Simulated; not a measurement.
# F6BaAgCs2, r2SCAN: a self-consistent calculation at fixed positions

Program: an electronic-structure code (development build), plane waves with its own PAW datasets. The cell is a known structure type with other elements put in, at an estimated volume. It was generated, and needn't be a real material.

## Input

Lengths are in Å, energies in eV and positions fractional. Keys for the starting density, mixing and convergence are left out.

```yaml
crystal:
  lattice:
    - [0.0, 4.661122, 4.661122]
    - [4.661122, 0.0, 4.661122]
    - [4.661122, 4.661122, 0.0]
  atoms:
    - { symbol: F, position: [0.77, 0.23, 0.23] }
    - { symbol: F, position: [0.23, 0.77, 0.23] }
    - { symbol: F, position: [0.23, 0.77, 0.77] }
    - { symbol: F, position: [0.77, 0.23, 0.77] }
    - { symbol: F, position: [0.23, 0.23, 0.77] }
    - { symbol: F, position: [0.77, 0.77, 0.23] }
    - { symbol: Ba, position: [0.5, 0.5, 0.5] }
    - { symbol: Ag, position: [0.0, 0.0, 0.0] }
    - { symbol: Cs, position: [0.25, 0.25, 0.25] }
    - { symbol: Cs, position: [0.75, 0.75, 0.75] }
kpoints:
  mp_grid: { grid: [4, 4, 4], shift: [0.0, 0.0, 0.0] }
magnetization:
  spin_polarized: false
scf:
  occupations: { method: fermi_dirac }
  lower_state_search: "off"
hamiltonian:
  pseudopotentials: { kind: paw }
  xc: r2scan
basis:
  ecutwfc: 500
```

## Result

- Free energy: -29808.9344 eV per cell, -2980.8934 eV per atom (its zero depends on the PAW datasets)
- Energy extrapolated to zero smearing: -29808.8371 eV per cell
- Valence electrons: 89
- k-points at the start of the run: 8
- Spin: not polarised

Electrons near each atom are the smooth valence density's integral over a sphere (radii in Å: F 0.96, Ba 1.40, Ag 1.40, Cs 1.40). The spheres may overlap, only waves up to 11 Å⁻¹ are summed, and the values aren't ionic charges.

| Atom | Electrons |
|---|---|
| F 1 | 6.72 |
| F 2 | 6.72 |
| F 3 | 6.72 |
| F 4 | 6.72 |
| F 5 | 6.72 |
| F 6 | 6.72 |
| Ba 7 | 7.43 |
| Ag 8 | 18.06 |
| Cs 9 | 6.68 |
| Cs 10 | 6.68 |

Long-wave Fourier components of the smooth valence density, as its integral over the cell times exp(-iG·r), in electrons:

| h k l | d, Å | Re | Im |
|---|---|---|---|
| 0 0 1 | 5.382 | 14.6 | 0.00 |
| 0 1 0 | 5.382 | 14.6 | 0.00 |
| 1 0 0 | 5.382 | 14.6 | 0.00 |
| 1 1 1 | 5.382 | 14.6 | 0.00 |
| 0 1 1 | 4.661 | 24.2 | 0.00 |
| 1 0 1 | 4.661 | 24.2 | 0.00 |
| 1 1 0 | 4.661 | 24.2 | 0.00 |
| 0 1 -1 | 3.296 | 13.6 | 0.00 |
| 1 0 -1 | 3.296 | 13.6 | 0.00 |
| 1 1 2 | 3.296 | 13.6 | 0.00 |
| 1 2 1 | 3.296 | 13.6 | 0.00 |
| 1 -1 0 | 3.296 | 13.6 | 0.00 |
| 2 1 1 | 3.296 | 13.6 | 0.00 |
| 0 1 2 | 2.811 | 7.64 | 0.00 |

This state isn't known to be the ground state.
